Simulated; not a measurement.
# AgSb2F12, a composed functional: a self-consistent calculation at fixed positions

Program: an electronic-structure code (development build), plane waves with its own PAW datasets. The cell is a slab in vacuum. It was generated, and needn't be a real material.

## Input

Lengths are in Å, energies in eV and positions fractional. Keys for the starting density, mixing and convergence are left out.

```yaml
crystal:
  lattice:
    - [5.375815, 0.0, 0.0]
    - [1.051704, 12.15248, 0.0]
    - [0.0, 0.0, 20.1141848]
  atoms:
    - { symbol: Ag, position: [0.228378, 0.694402, 0.52903647] }
    - { symbol: Sb, position: [0.393104, 0.351135, 0.47686825] }
    - { symbol: Sb, position: [0.030991, 0.000438, 0.56542743] }
    - { symbol: F, position: [0.814602, 0.515068, 0.57741265] }
    - { symbol: F, position: [0.62451, 0.842447, 0.46595] }
    - { symbol: F, position: [0.715978, 0.401924, 0.44577866] }
    - { symbol: F, position: [0.423323, 0.676122, 0.42258735] }
    - { symbol: F, position: [0.091164, 0.29607, 0.50124501] }
    - { symbol: F, position: [0.310462, 0.070255, 0.54061087] }
    - { symbol: F, position: [0.563487, 0.283599, 0.56362575] }
    - { symbol: F, position: [0.838108, 0.089723, 0.48634542] }
    - { symbol: F, position: [0.52635, 0.696054, 0.57616732] }
    - { symbol: F, position: [0.881786, 0.639932, 0.46102017] }
    - { symbol: F, position: [0.313274, 0.488997, 0.52308603] }
    - { symbol: F, position: [0.131844, 0.899595, 0.52024571] }
kpoints:
  mp_grid: { grid: [4, 2, 1], shift: [0.5, 0.0, 0.0] }
magnetization:
  spin_polarized: false
scf:
  occupations: { method: fermi_dirac }
  lower_state_search: "off"
hamiltonian:
  pseudopotentials: { kind: paw }
  xc: { exchange: { pbe: 0.66, rpbe: 0.34 }, correlation: vwn5 }
efield:
  axis: 3
  dipole_correction: true
basis:
  ecutwfc: 420
```

## Result

- Free energy: -30543.4733 eV per cell, -2036.2316 eV per atom (its zero depends on the PAW datasets)
- Energy extrapolated to zero smearing: -30543.1034 eV per cell
- Valence electrons: 133
- k-points at the start of the run: 4
- Spin: not polarised

Electrons near each atom are the smooth valence density's integral over a sphere (radii in Å: Ag 1.40, Sb 1.40, F 0.96). The spheres may overlap, only waves up to 11 Å⁻¹ are summed, and the values aren't ionic charges.

| Atom | Electrons |
|---|---|
| Ag 1 | 17.81 |
| Sb 2 | 13.28 |
| Sb 3 | 14.49 |
| F 4 | 6.37 |
| F 5 | 6.38 |
| F 6 | 6.62 |
| F 7 | 6.40 |
| F 8 | 6.68 |
| F 9 | 6.75 |
| F 10 | 6.60 |
| F 11 | 6.61 |
| F 12 | 6.62 |
| F 13 | 6.41 |
| F 14 | 6.70 |
| F 15 | 7.02 |

Long-wave Fourier components of the smooth valence density, as the integral over the cell of the density times exp(-iG·r), in electrons:

| h k l | d, Å | Re | Im |
|---|---|---|---|
| 0 0 1 | 20.114 | -126 | 10.6 |
| 0 1 0 | 12.152 | -11.8 | 9.84 |
| 0 1 1 | 10.402 | 9.89 | -3.69 |
| 0 1 -1 | 10.402 | 11.9 | -13.6 |
| 0 0 2 | 10.057 | 107 | -18.7 |
| 0 1 2 | 7.748 | -6.44 | -3.64 |
| 0 1 -2 | 7.748 | -10.7 | 14.4 |
| 0 0 3 | 6.705 | -79.3 | 22.7 |
| 0 2 0 | 6.076 | -4.11 | -1.66 |
| 0 1 3 | 5.870 | 1.85 | 10.6 |
| 0 1 -3 | 5.870 | 8.78 | -12.7 |
| 0 2 1 | 5.817 | 8.57 | 6.16 |
| 0 2 -1 | 5.817 | 0.19 | -4.60 |
| 1 0 0 | 5.356 | -3.93 | -18.2 |

This state isn't known to be the ground state.
